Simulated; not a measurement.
# Hg2, PBE: a self-consistent calculation at fixed positions

Program: an electronic-structure code (development build), plane waves with its own PAW datasets. The cell is a known structure type with other elements put in, at an estimated volume. It was generated, and needn't be a real material.

## Input

Lengths are in Å, energies in eV and positions fractional. Keys for the starting density, mixing and convergence are left out.

```yaml
crystal:
  lattice:
    - [1.795481, 3.109865, 0.0]
    - [-1.795481, 3.109865, 0.0]
    - [0.0, 0.0, 5.654502]
  atoms:
    - { symbol: Hg, position: [0.33333, 0.33334, 0.25] }
    - { symbol: Hg, position: [0.66666, 0.66667, 0.75] }
kpoints:
  mp_grid: { grid: [6, 6, 3], shift: [0.0, 0.0, 0.0] }
magnetization:
  spin_polarized: false
scf:
  occupations: { method: fermi_dirac }
  lower_state_search: "off"
hamiltonian:
  pseudopotentials: { kind: paw }
  xc: pbe
basis:
  ecutwfc: 420
```

## Result

- Free energy: -27626.8866 eV per cell, -13813.4433 eV per atom (its zero depends on the PAW datasets)
- Energy extrapolated to zero smearing: -27626.8844 eV per cell
- Valence electrons: 40
- k-points at the start of the run: 14
- Spin: not polarised

Electrons near each atom are the smooth valence density's integral over a sphere (radii in Å: Hg 1.40). The spheres may overlap, only waves up to 11 Å⁻¹ are summed, and the values aren't ionic charges.

| Atom | Electrons |
|---|---|
| Hg 1 | 18.47 |
| Hg 2 | 18.47 |

Long-wave Fourier components of the smooth valence density, as its integral over the cell times exp(-iG·r), in electrons:

| h k l | d, Å | Re | Im |
|---|---|---|---|
| 0 1 0 | 3.110 | -12.9 | 0.00 |
| 1 0 0 | 3.110 | -12.9 | 0.00 |
| 1 1 0 | 3.110 | -12.9 | 0.00 |
| 0 0 2 | 2.827 | -23.8 | 0.00 |
| 0 1 1 | 2.725 | -19.9 | 0.00 |
| 0 1 -1 | 2.725 | 19.9 | 0.00 |
| 1 0 1 | 2.725 | -19.9 | 0.00 |
| 1 0 -1 | 2.725 | 19.9 | 0.00 |
| 1 1 1 | 2.725 | 19.9 | 0.00 |
| 1 1 -1 | 2.725 | -19.9 | 0.00 |
| 0 1 2 | 2.092 | 8.36 | 0.00 |
| 0 1 -2 | 2.092 | 8.36 | 0.00 |
| 1 0 2 | 2.092 | 8.36 | 0.00 |
| 1 0 -2 | 2.092 | 8.36 | 0.00 |

This state isn't known to be the ground state.
